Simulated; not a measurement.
# ReCaBa2O6, r2SCAN +U: a self-consistent calculation at fixed positions

Program: an electronic-structure code (development build), plane waves with its own PAW datasets. The cell is a known structure type with other elements put in, at an estimated volume. It was generated, and needn't be a real material.

## Input

Lengths are in Å, energies in eV and positions fractional. Keys for the starting density, mixing and convergence are left out.

```yaml
crystal:
  lattice:
    - [0.0, 4.16542726, 4.16542726]
    - [4.16542726, 0.0, 4.16542726]
    - [4.16542726, 4.16542726, 0.0]
  atoms:
    - { symbol: Re, position: [0.0, 0.0, 0.0], spin: 1.0 }
    - { symbol: Ca, position: [0.5, 0.5, 0.5] }
    - { symbol: Ba, position: [0.25, 0.25, 0.25] }
    - { symbol: Ba, position: [0.75, 0.75, 0.75] }
    - { symbol: O, position: [0.773681409, 0.226318591, 0.226318591] }
    - { symbol: O, position: [0.226318591, 0.773681409, 0.773681409] }
    - { symbol: O, position: [0.226318591, 0.773681409, 0.226318591] }
    - { symbol: O, position: [0.773681409, 0.226318591, 0.773681409] }
    - { symbol: O, position: [0.226318591, 0.226318591, 0.773681409] }
    - { symbol: O, position: [0.773681409, 0.773681409, 0.226318591] }
kpoints:
  mp_grid: { grid: [4, 4, 4], shift: [0.0, 0.0, 0.0] }
magnetization:
  spin_polarized: true
scf:
  occupations: { method: fermi_dirac, width: 0.0958 }
hamiltonian:
  pseudopotentials: { kind: paw }
  xc: r2scan
  hubbard:
    projectors: all-electron-ortho-atomic
    sites: [{ species: Re, l: d, u_eff: 2.28 }]
basis:
  ecutwfc: 500
```

## Result

- Free energy: -28052.4043 eV per cell, -2805.2404 eV per atom (its zero depends on the PAW datasets)
- Energy extrapolated to zero smearing: -28052.3955 eV per cell
- Valence electrons: 81
- k-points at the start of the run: 36 (the crystal's symmetry wasn't imposed)
- Spin: collinear
- Total spin moment of the cell: about 1.0 μB

Electrons near each atom are the smooth valence density's integral over a sphere (radii in Å: Re 1.40, Ca 1.40, Ba 1.40, O 0.95). The spheres may overlap, only waves up to 11 Å⁻¹ are summed, and the values aren't ionic charges. The spin moments are the program's own, from other spheres that don't overlap.

| Atom | Electrons | Spin moment, μB |
|---|---|---|
| Re 1 | 15.01 | 0.44 |
| Ca 2 | 8.77 | 0.01 |
| Ba 3 | 7.35 | 0.01 |
| Ba 4 | 7.35 | 0.01 |
| O 5 | 5.79 | 0.01 |
| O 6 | 5.79 | 0.01 |
| O 7 | 5.79 | 0.01 |
| O 8 | 5.79 | 0.01 |
| O 9 | 5.79 | 0.01 |
| O 10 | 5.79 | 0.01 |

Eigenvalues of the Hubbard occupation matrices (spin up; spin down):

- Re 1 5d: 0.43 0.43 0.45 0.45 0.92; 0.33 0.38 0.38 0.42 0.42

Long-wave Fourier components of the smooth valence density, as the integral over the cell of the density times exp(-iG·r), in electrons:

| h k l | d, Å | Re | Im |
|---|---|---|---|
| 0 0 1 | 4.810 | 8.51 | 0.00 |
| 0 1 0 | 4.810 | 8.50 | 0.00 |
| 1 0 0 | 4.810 | 8.51 | 0.00 |
| 1 1 1 | 4.810 | 8.51 | 0.00 |
| 0 1 1 | 4.165 | 17.7 | 0.00 |
| 1 0 1 | 4.165 | 17.7 | 0.00 |
| 1 1 0 | 4.165 | 17.7 | 0.00 |
| 0 1 -1 | 2.945 | 11.7 | 0.00 |
| 1 0 -1 | 2.945 | 11.8 | 0.00 |
| 1 1 2 | 2.945 | 11.8 | 0.00 |
| 1 2 1 | 2.945 | 11.7 | 0.00 |
| 1 -1 0 | 2.945 | 11.7 | 0.00 |
| 2 1 1 | 2.945 | 11.8 | 0.00 |
| 0 1 2 | 2.512 | 0.64 | 0.00 |

This state isn't known to be the ground state.
